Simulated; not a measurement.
# Ba10S4Sb8O4Se, r2SCAN: a self-consistent calculation at fixed positions

Program: an electronic-structure code (development build), plane waves with its own PAW datasets. The cell is a crystal's, with a point defect. It was generated, and needn't be a real material.

## Input

Lengths are in Å, energies in eV and positions fractional. Keys for the starting density, mixing and convergence are left out.

```yaml
crystal:
  lattice:
    - [-0.133269, 9.675192, -0.042586]
    - [8.754707, -2.535404, -0.02675]
    - [-0.343277, 2.462421, -8.960663]
  atoms:
    - { symbol: Ba, position: [0.002083, 0.343776, 0.29939] }
    - { symbol: Ba, position: [0.513756, 0.359355, 0.307413] }
    - { symbol: Ba, position: [0.498927, 0.641573, 0.692046] }
    - { symbol: Ba, position: [0.990259, 0.654205, 0.706191] }
    - { symbol: Ba, position: [0.137653, 0.934893, 0.370239] }
    - { symbol: Ba, position: [0.655183, 0.956686, 0.355043] }
    - { symbol: Ba, position: [0.348246, 0.060777, 0.635952] }
    - { symbol: Ba, position: [0.827077, 0.049941, 0.640715] }
    - { symbol: Ba, position: [0.017544, 0.003968, 0.000978] }
    - { symbol: Ba, position: [0.50843, 0.986791, 0.991557] }
    - { symbol: S, position: [0.13358, 0.401277, 0.865283] }
    - { symbol: S, position: [0.63143, 0.425081, 0.879641] }
    - { symbol: S, position: [0.36591, 0.611261, 0.108906] }
    - { symbol: S, position: [0.844672, 0.58963, 0.131416] }
    - { symbol: Sb, position: [0.170857, 0.710301, 0.995717] }
    - { symbol: Sb, position: [0.700346, 0.724129, 0.972808] }
    - { symbol: Sb, position: [0.325874, 0.311313, 0.992992] }
    - { symbol: Sb, position: [0.822573, 0.276758, 0.011114] }
    - { symbol: Sb, position: [0.191434, 0.351932, 0.561264] }
    - { symbol: Sb, position: [0.698229, 0.365148, 0.551713] }
    - { symbol: Sb, position: [0.287453, 0.652046, 0.430047] }
    - { symbol: Sb, position: [0.788263, 0.649759, 0.444323] }
    - { symbol: O, position: [0.054306, 0.951521, 0.69587] }
    - { symbol: O, position: [0.574836, 0.936732, 0.673628] }
    - { symbol: O, position: [0.434192, 0.054187, 0.302171] }
    - { symbol: O, position: [0.915419, 0.058603, 0.288802] }
    - { symbol: Se, position: [0.586004, 0.179727, 0.745574] }
kpoints:
  mp_grid: { grid: [2, 2, 2], shift: [0.0, 0.5, 0.5] }
magnetization:
  spin_polarized: false
scf:
  occupations: { method: fermi_dirac, width: 0.0839 }
  lower_state_search: "off"
hamiltonian:
  pseudopotentials: { kind: paw }
  xc: r2scan
total_charge: 1
basis:
  ecutwfc: 500
```

## Result

- Free energy: -123041.0307 eV per cell, -4557.0752 eV per atom (its zero depends on the PAW datasets)
- Energy extrapolated to zero smearing: -123040.9047 eV per cell
- Valence electrons: 283
- k-points at the start of the run: 4
- Spin: not polarised

Electrons near each atom are the smooth valence density's integral over a sphere (radii in Å: Ba 1.40, S 1.32, Sb 1.40, O 0.95, Se 1.40). The spheres may overlap, only waves up to 11 Å⁻¹ are summed, and the values aren't ionic charges.

| Atom | Electrons |
|---|---|
| Ba 1 | 7.41 |
| Ba 2 | 7.39 |
| Ba 3 | 7.40 |
| Ba 4 | 7.40 |
| Ba 5 | 7.35 |
| Ba 6 | 7.43 |
| Ba 7 | 7.47 |
| Ba 8 | 7.49 |
| Ba 9 | 7.38 |
| Ba 10 | 7.41 |
| S 11 | 5.12 |
| S 12 | 5.25 |
| S 13 | 5.11 |
| S 14 | 5.09 |
| Sb 15 | 13.02 |
| Sb 16 | 13.07 |
| Sb 17 | 12.99 |
| Sb 18 | 13.01 |
| Sb 19 | 13.11 |
| Sb 20 | 13.37 |
| Sb 21 | 13.10 |
| Sb 22 | 13.23 |
| O 23 | 5.58 |
| O 24 | 5.67 |
| O 25 | 5.57 |
| O 26 | 5.64 |
| Se 27 | 15.52 |

Long-wave Fourier components of the smooth valence density, as its integral over the cell times exp(-iG·r), in electrons:

| h k l | d, Å | Re | Im |
|---|---|---|---|
| 1 0 0 | 8.961 | -11.1 | 12.8 |
| 0 0 1 | 8.951 | -5.56 | 17.0 |
| 0 1 0 | 8.715 | -7.71 | -11.0 |
| 1 -1 0 | 7.333 | -9.90 | -5.77 |
| 1 0 1 | 7.316 | -4.16 | -14.9 |
| 1 -1 1 | 6.448 | 9.78 | -2.11 |
| 0 1 -1 | 6.340 | -10.2 | -4.00 |
| 0 1 1 | 6.152 | 11.0 | 6.19 |
| 1 0 -1 | 5.662 | 9.48 | 11.4 |
| 1 1 0 | 5.535 | 2.25 | 17.0 |
| 1 -1 -1 | 5.123 | -6.90 | 7.69 |
| 1 1 1 | 5.022 | -12.5 | -1.90 |
| 2 -1 1 | 4.558 | -17.4 | 6.65 |
| 2 -1 0 | 4.521 | 31.9 | 5.77 |

This state isn't known to be the ground state.
